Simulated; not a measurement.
# MnBa2O6Ca, a composed functional: a self-consistent calculation at fixed positions

Program: an electronic-structure code (development build), plane waves with its own PAW datasets. The cell is a known structure type with other elements put in, then strained and with its atoms displaced. It was generated, and needn't be a real material.

## Input

Lengths are in Å, energies in eV and positions fractional. Keys for the starting density, mixing and convergence are left out.

```yaml
crystal:
  lattice:
    - [0.011403, 5.975294, 0.001052]
    - [5.865293, 0.011403, -0.064492]
    - [2.984151, 2.992601, -4.184911]
  atoms:
    - { symbol: Mn, position: [0.991365, 0.978171, 0.021694] }
    - { symbol: Ba, position: [0.725494, 0.225509, 0.493783] }
    - { symbol: Ba, position: [0.223501, 0.748342, 0.522753] }
    - { symbol: O, position: [0.257312, 0.190495, 0.995406] }
    - { symbol: O, position: [0.18275, 0.754622, 0.011564] }
    - { symbol: O, position: [0.752388, 0.745105, 0.995881] }
    - { symbol: O, position: [0.754236, 0.203698, 0.049388] }
    - { symbol: O, position: [0.253677, 0.22323, 0.537047] }
    - { symbol: O, position: [0.799737, 0.755703, 0.46162] }
    - { symbol: Ca, position: [0.517721, 0.537659, 0.940534] }
kpoints:
  mp_grid: { grid: [4, 4, 4], shift: [0.0, 0.5, 0.0] }
magnetization:
  spin_polarized: false
scf:
  occupations: { method: fermi_dirac, width: 0.0287 }
  lower_state_search: "off"
hamiltonian:
  pseudopotentials: { kind: paw }
  xc: { exchange: pbe, correlation: pbe }
basis:
  ecutwfc: 420
```

## Result

- Free energy: -21025.4242 eV per cell, -2102.5424 eV per atom (its zero depends on the PAW datasets)
- Energy extrapolated to zero smearing: -21025.4094 eV per cell
- Valence electrons: 81
- k-points at the start of the run: 32
- Spin: not polarised

Electrons near each atom are the smooth valence density's integral over a sphere (radii in Å: Mn 1.40, Ba 1.40, O 0.95, Ca 1.40). The spheres may overlap, only waves up to 11 Å⁻¹ are summed, and the values aren't ionic charges.

| Atom | Electrons |
|---|---|
| Mn 1 | 15.88 |
| Ba 2 | 7.38 |
| Ba 3 | 7.37 |
| O 4 | 5.59 |
| O 5 | 5.66 |
| O 6 | 5.58 |
| O 7 | 5.57 |
| O 8 | 5.54 |
| O 9 | 5.70 |
| Ca 10 | 8.97 |

Long-wave Fourier components of the smooth valence density, as its integral over the cell times exp(-iG·r), in electrons:

| h k l | d, Å | Re | Im |
|---|---|---|---|
| 1 0 0 | 4.851 | 8.74 | 1.81 |
| 1 0 1 | 4.849 | 10.7 | -2.92 |
| 0 1 1 | 4.841 | 6.66 | -0.55 |
| 0 1 0 | 4.741 | 10.5 | 4.17 |
| 1 1 1 | 4.193 | 18.8 | -2.93 |
| 1 -1 0 | 4.177 | 18.7 | -6.44 |
| 0 0 1 | 4.152 | 18.0 | -0.20 |
| 2 0 1 | 2.988 | 14.4 | -1.80 |
| 1 1 2 | 2.974 | 12.9 | 0.63 |
| 1 -1 -1 | 2.969 | 13.9 | -2.43 |
| 0 2 1 | 2.932 | 14.3 | -1.39 |
| 1 1 0 | 2.928 | 12.5 | 3.81 |
| 1 -1 1 | 2.922 | 13.5 | 1.85 |
| 2 1 2 | 2.546 | 6.78 | -1.86 |

This state isn't known to be the ground state.
